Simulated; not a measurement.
# Cu, HSE06: a self-consistent calculation at fixed positions

Program: an electronic-structure code (development build), plane waves with its own PAW datasets. The system is an isolated atom, molecule or cluster in a periodic box.

## Input

Lengths are in Å, energies in eV and positions fractional. Keys for the starting density, mixing and convergence are left out.

```yaml
crystal:
  lattice:
    - [10.957306, 0.0, 0.0]
    - [0.0, 10.957306, 0.0]
    - [0.0, 0.0, 10.957306]
  atoms:
    - { symbol: Cu, position: [0.5, 0.5, 0.5], spin: 1.0 }
kpoints:
  mp_grid: { grid: [1, 1, 1], shift: [0, 0, 0] }
magnetization:
  spin_polarized: true
scf:
  occupations: { method: fermi_dirac }
hamiltonian:
  pseudopotentials: { kind: paw }
  xc: hse06
basis:
  ecutwfc: 420
```

## Result

- Free energy: -6621.0912 eV per cell, -6621.0912 eV per atom (its zero depends on the PAW datasets)
- Energy extrapolated to zero smearing: -6621.0911 eV per cell
- Valence electrons: 19
- k-points at the start of the run: 1
- Spin: collinear
- Total spin moment of the cell: about 1.0 μB

Electrons near each atom are the smooth valence density's integral over a sphere (radii in Å: Cu 1.40). The spheres may overlap, only waves up to 11 Å⁻¹ are summed, and the values aren't ionic charges. The spin moments are the program's own, from other spheres that don't overlap.

| Atom | Electrons | Spin moment, μB |
|---|---|---|
| Cu 1 | 17.93 | 1.00 |

Long-wave Fourier components of the smooth valence density, as its integral over the cell times exp(-iG·r), in electrons:

| h k l | d, Å | Re | Im |
|---|---|---|---|
| 0 0 1 | 10.957 | -18.5 | 0.00 |
| 0 1 0 | 10.957 | -18.5 | 0.00 |
| 1 0 0 | 10.957 | -18.5 | 0.00 |
| 0 1 1 | 7.748 | 18.1 | 0.00 |
| 0 1 -1 | 7.748 | 18.1 | 0.00 |
| 1 0 1 | 7.748 | 18.1 | 0.00 |
| 1 0 -1 | 7.748 | 18.1 | 0.00 |
| 1 1 0 | 7.748 | 18.1 | 0.00 |
| 1 -1 0 | 7.748 | 18.1 | 0.00 |
| 1 1 1 | 6.326 | -17.7 | 0.00 |
| 1 1 -1 | 6.326 | -17.7 | 0.00 |
| 1 -1 1 | 6.326 | -17.7 | 0.00 |
| 1 -1 -1 | 6.326 | -17.7 | 0.00 |
| 0 0 2 | 5.479 | 17.4 | 0.00 |

This state isn't known to be the ground state.
